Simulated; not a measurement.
# Sc4Fe8, PBE: a self-consistent calculation at fixed positions

Program: an electronic-structure code (development build), plane waves with its own PAW datasets. The cell is a slab in vacuum. It was generated, and needn't be a real material.

## Input

Lengths are in Å, energies in eV and positions fractional. Keys for the starting density, mixing and convergence are left out.

```yaml
crystal:
  lattice:
    - [4.968782, 0.0, 0.0]
    - [2.441143, -4.314763, 0.0]
    - [0.0, 0.0, 20.936785]
  atoms:
    - { symbol: Sc, position: [0.10096, 0.040115, 0.031655] }
    - { symbol: Sc, position: [0.385099, 0.404072, 0.229516] }
    - { symbol: Sc, position: [0.409333, 0.373714, 0.084504] }
    - { symbol: Sc, position: [0.736165, 0.712604, 0.2826] }
    - { symbol: Fe, position: [0.885002, 0.901023, 0.160381] }
    - { symbol: Fe, position: [0.277625, 0.165825, 0.35258] }
    - { symbol: Fe, position: [0.904327, 0.403011, 0.159572] }
    - { symbol: Fe, position: [0.291282, 0.720412, 0.3537] }
    - { symbol: Fe, position: [0.708444, 0.767429, 0.060221] }
    - { symbol: Fe, position: [0.081158, 0.0584, 0.258642] }
    - { symbol: Fe, position: [0.432634, 0.861272, 0.158776] }
    - { symbol: Fe, position: [0.734798, 0.230336, 0.350495] }
kpoints:
  mp_grid: { grid: [4, 4, 1], shift: [0.0, 0.5, 0.0] }
magnetization:
  spin_polarized: false
scf:
  occupations: { method: fermi_dirac }
  lower_state_search: "off"
hamiltonian:
  pseudopotentials: { kind: paw }
  xc: pbe
basis:
  ecutwfc: 420
```

## Result

- Free energy: -44381.4883 eV per cell, -3698.4574 eV per atom (its zero depends on the PAW datasets)
- Energy extrapolated to zero smearing: -44381.0439 eV per cell
- Valence electrons: 172
- k-points at the start of the run: 8
- Spin: not polarised

Electrons near each atom are the smooth valence density's integral over a sphere (radii in Å: Sc 1.40, Fe 1.40). The spheres may overlap, only waves up to 11 Å⁻¹ are summed, and the values aren't ionic charges.

| Atom | Electrons |
|---|---|
| Sc 1 | 9.44 |
| Sc 2 | 9.63 |
| Sc 3 | 9.58 |
| Sc 4 | 9.64 |
| Fe 5 | 15.87 |
| Fe 6 | 15.76 |
| Fe 7 | 15.86 |
| Fe 8 | 15.75 |
| Fe 9 | 15.62 |
| Fe 10 | 15.88 |
| Fe 11 | 15.92 |
| Fe 12 | 15.64 |

Long-wave Fourier components of the smooth valence density, as the integral over the cell of the density times exp(-iG·r), in electrons:

| h k l | d, Å | Re | Im |
|---|---|---|---|
| 0 0 1 | 20.937 | 30.1 | -129 |
| 0 0 2 | 10.468 | -41.8 | -18.2 |
| 0 0 3 | 6.979 | 15.9 | -18.7 |
| 0 0 4 | 5.234 | -33.2 | -23.9 |
| 1 0 0 | 4.325 | 2.83 | -1.71 |
| 0 1 0 | 4.315 | 22.0 | 2.88 |
| 1 1 0 | 4.287 | 4.68 | -20.5 |
| 1 0 1 | 4.235 | 1.63 | 11.9 |
| 1 0 -1 | 4.235 | 7.85 | 18.9 |
| 0 1 1 | 4.226 | 3.17 | 0.66 |
| 0 1 -1 | 4.226 | 4.68 | 31.2 |
| 1 1 1 | 4.200 | -31.3 | -10.6 |
| 1 1 -1 | 4.200 | -0.22 | 2.52 |
| 0 0 5 | 4.187 | 1.74 | 31.3 |

This state isn't known to be the ground state. Spin polarisation was switched off, and a magnetic state may lie much lower.
